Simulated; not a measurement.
# O2Se2La2Cu2, a composed functional: a self-consistent calculation at fixed positions

Program: an electronic-structure code (development build), plane waves with its own PAW datasets. The cell is a known structure type with other elements put in, then strained and with its atoms displaced. It was generated, and needn't be a real material.

## Input

Lengths are in Å, energies in eV and positions fractional. Keys for the starting density, mixing and convergence are left out.

```yaml
crystal:
  lattice:
    - [3.947038, -0.002703, -0.001224]
    - [-0.002703, 3.955262, -0.002326]
    - [-0.002609, -0.004957, 8.455653]
  atoms:
    - { symbol: O, position: [0.27621, 0.761508, 0.995957] }
    - { symbol: O, position: [0.74996, 0.264823, 0.004092] }
    - { symbol: Se, position: [0.232587, 0.235892, 0.655033] }
    - { symbol: Se, position: [0.774454, 0.772256, 0.339379] }
    - { symbol: La, position: [0.211337, 0.236486, 0.158275] }
    - { symbol: La, position: [0.744688, 0.781556, 0.841774] }
    - { symbol: Cu, position: [0.200885, 0.759447, 0.494496] }
    - { symbol: Cu, position: [0.767401, 0.258272, 0.499812] }
kpoints:
  mp_grid: { grid: [5, 5, 2], shift: [0.5, 0.0, 0.0] }
magnetization:
  spin_polarized: false
scf:
  occupations: { method: fermi_dirac, width: 0.0183 }
  lower_state_search: "off"
hamiltonian:
  pseudopotentials: { kind: paw }
  xc: { exchange: { slater: 0.56, rpbe: 0.44 }, correlation: lda }
basis:
  ecutwfc: 420
```

## Result

- Free energy: -37596.3087 eV per cell, -4699.5386 eV per atom (its zero depends on the PAW datasets)
- Energy extrapolated to zero smearing: -37596.3087 eV per cell
- Valence electrons: 104
- k-points at the start of the run: 26
- Spin: not polarised

Electrons near each atom are the smooth valence density's integral over a sphere (radii in Å: O 0.95, Se 1.40, La 1.40, Cu 1.40). The spheres may overlap, only waves up to 11 Å⁻¹ are summed, and the values aren't ionic charges.

| Atom | Electrons |
|---|---|
| O 1 | 5.71 |
| O 2 | 5.71 |
| Se 3 | 15.42 |
| Se 4 | 15.52 |
| La 5 | 8.35 |
| La 6 | 8.34 |
| Cu 7 | 19.09 |
| Cu 8 | 18.98 |

Long-wave Fourier components of the smooth valence density, as its integral over the cell times exp(-iG·r), in electrons:

| h k l | d, Å | Re | Im |
|---|---|---|---|
| 0 0 1 | 8.456 | -31.0 | -0.95 |
| 0 0 2 | 4.228 | 27.9 | 0.81 |
| 0 1 0 | 3.955 | 4.59 | -0.17 |
| 1 0 0 | 3.947 | 10.4 | 0.83 |
| 0 1 -1 | 3.584 | -12.6 | 0.43 |
| 0 1 1 | 3.581 | 10.8 | 0.32 |
| 1 0 -1 | 3.577 | -19.6 | 1.76 |
| 1 0 1 | 3.576 | 2.73 | -2.01 |
| 0 1 -2 | 2.890 | 26.3 | -1.62 |
| 0 1 2 | 2.887 | -29.1 | 0.28 |
| 1 0 -2 | 2.886 | 28.5 | 0.28 |
| 1 0 2 | 2.884 | -21.0 | -0.29 |
| 0 0 3 | 2.818 | -6.06 | -0.43 |
| 1 -1 0 | 2.796 | -8.03 | -2.84 |

This state isn't known to be the ground state.
